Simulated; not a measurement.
# NiTe2, a composed functional: a self-consistent calculation at fixed positions

Program: an electronic-structure code (development build), plane waves with its own PAW datasets. The cell is a known structure type with other elements put in, at an estimated volume. It was generated, and needn't be a real material.

## Input

Lengths are in Å, energies in eV and positions fractional. Keys for the starting density, mixing and convergence are left out.

```yaml
crystal:
  lattice:
    - [3.4528, 2.118606, 0.0]
    - [3.4528, -2.118606, 0.0]
    - [0.003225, 0.0, -4.866564]
  atoms:
    - { symbol: Ni, position: [0.0, 0.0, 0.0] }
    - { symbol: Te, position: [0.68935, 0.68935, 0.71167] }
    - { symbol: Te, position: [0.31065, 0.31065, 0.28833] }
kpoints:
  mp_grid: { grid: [5, 5, 4], shift: [0.0, 0.0, 0.0] }
magnetization:
  spin_polarized: false
scf:
  occupations: { method: fermi_dirac }
  lower_state_search: "off"
hamiltonian:
  pseudopotentials: { kind: paw }
  xc:
    exchange: { pbe: { weight: 1.0, kappa: 1.126, mu: 0.2364 } }
    correlation: { pbe: { weight: 1.0, beta: 0.0771 } }
basis:
  ecutwfc: 420
```

## Result

- Free energy: -19840.9598 eV per cell, -6613.6533 eV per atom (its zero depends on the PAW datasets)
- Energy extrapolated to zero smearing: -19840.9319 eV per cell
- Valence electrons: 50
- k-points at the start of the run: 33
- Spin: not polarised

Electrons near each atom are the smooth valence density's integral over a sphere (radii in Å: Ni 1.38, Te 1.40). The spheres may overlap, only waves up to 11 Å⁻¹ are summed, and the values aren't ionic charges.

| Atom | Electrons |
|---|---|
| Ni 1 | 17.47 |
| Te 2 | 14.03 |
| Te 3 | 14.03 |

Long-wave Fourier components of the smooth valence density, as the integral over the cell of the density times exp(-iG·r), in electrons:

| h k l | d, Å | Re | Im |
|---|---|---|---|
| 0 0 1 | 4.867 | 9.97 | 0.00 |
| 0 1 0 | 3.611 | 6.70 | 0.00 |
| 1 0 0 | 3.611 | 6.70 | 0.00 |
| 1 1 0 | 3.453 | -0.60 | 0.00 |
| 0 1 1 | 2.901 | -1.38 | 0.00 |
| 1 0 1 | 2.901 | -1.38 | 0.00 |
| 0 1 -1 | 2.900 | 31.3 | 0.00 |
| 1 0 -1 | 2.900 | 31.3 | 0.00 |
| 1 1 1 | 2.817 | 28.0 | 0.00 |
| 1 1 -1 | 2.815 | 4.40 | 0.00 |
| 0 0 2 | 2.433 | -1.40 | 0.00 |
| 1 -1 0 | 2.119 | 23.9 | 0.00 |
| 1 2 0 | 2.023 | 21.6 | 0.00 |
| 2 1 0 | 2.023 | 21.6 | 0.00 |

This state isn't known to be the ground state. Spin polarisation was switched off, and a magnetic state may lie much lower.
